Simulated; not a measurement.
# EuCo11, a composed functional: a self-consistent calculation at fixed positions

Program: an electronic-structure code (development build), plane waves with its own PAW datasets. The cell is a known structure type with other elements put in, then strained and with its atoms displaced. It was generated, and needn't be a real material.

## Input

Lengths are in Å, energies in eV and positions fractional. Keys for the starting density, mixing and convergence are left out.

```yaml
crystal:
  lattice:
    - [7.40548, -0.009991, -0.012489]
    - [-3.711392, 6.48693, -0.005753]
    - [-0.006189, -0.006866, 3.695966]
  atoms:
    - { symbol: Eu, position: [0.995146, 0.008454, 0.993831] }
    - { symbol: Co, position: [0.334295, 0.670709, 0.97017] }
    - { symbol: Co, position: [0.674776, 0.333402, 0.018494] }
    - { symbol: Co, position: [0.504457, 0.998582, 0.988158] }
    - { symbol: Co, position: [0.50229, 0.498096, 0.973894] }
    - { symbol: Co, position: [0.997647, 0.495922, 0.011171] }
    - { symbol: Co, position: [0.20865, 0.416609, 0.49243] }
    - { symbol: Co, position: [0.80389, 0.21881, 0.4874] }
    - { symbol: Co, position: [0.582346, 0.783078, 0.4895] }
    - { symbol: Co, position: [0.783181, 0.568302, 0.50395] }
    - { symbol: Co, position: [0.218584, 0.790533, 0.511347] }
    - { symbol: Co, position: [0.423788, 0.181154, 0.503873] }
kpoints:
  mp_grid: { grid: [3, 3, 5], shift: [0.5, 0.5, 0.0] }
magnetization:
  spin_polarized: false
scf:
  occupations: { method: fermi_dirac, width: 0.0298 }
hamiltonian:
  pseudopotentials: { kind: paw }
  xc: { exchange: r2scan, correlation: pbe }
basis:
  ecutwfc: 500
```

## Result

- Free energy: -65199.3914 eV per cell, -5433.2826 eV per atom (its zero depends on the PAW datasets)
- Energy extrapolated to zero smearing: -65199.3397 eV per cell
- Valence electrons: 204
- k-points at the start of the run: 23
- Spin: not polarised

Electrons near each atom are the smooth valence density's integral over a sphere (radii in Å: Eu 1.40, Co 1.39). The spheres may overlap, only waves up to 11 Å⁻¹ are summed, and the values aren't ionic charges.

| Atom | Electrons |
|---|---|
| Eu 1 | 14.55 |
| Co 2 | 17.44 |
| Co 3 | 17.53 |
| Co 4 | 17.00 |
| Co 5 | 16.84 |
| Co 6 | 17.05 |
| Co 7 | 16.51 |
| Co 8 | 16.60 |
| Co 9 | 16.52 |
| Co 10 | 16.56 |
| Co 11 | 16.58 |
| Co 12 | 16.52 |

Long-wave Fourier components of the smooth valence density, as its integral over the cell times exp(-iG·r), in electrons:

| h k l | d, Å | Re | Im |
|---|---|---|---|
| 0 1 0 | 6.482 | -27.8 | -1.46 |
| 1 -1 0 | 6.438 | -32.7 | 2.08 |
| 1 0 0 | 6.423 | -28.5 | 1.92 |
| 1 -2 0 | 3.737 | 15.1 | -3.03 |
| 1 1 0 | 3.728 | 14.4 | -7.74 |
| 2 -1 0 | 3.703 | 16.4 | 4.56 |
| 0 0 1 | 3.696 | -3.12 | 2.74 |
| 0 2 0 | 3.241 | 6.79 | -1.38 |
| 2 -2 0 | 3.219 | 5.24 | 6.32 |
| 0 1 -1 | 3.216 | -1.56 | -0.47 |
| 2 0 0 | 3.211 | 3.83 | 2.12 |
| 1 0 -1 | 3.210 | -10.1 | 5.38 |
| 1 -1 -1 | 3.207 | -4.34 | -0.71 |
| 0 1 1 | 3.206 | -10.9 | -0.52 |

This state isn't known to be the ground state.
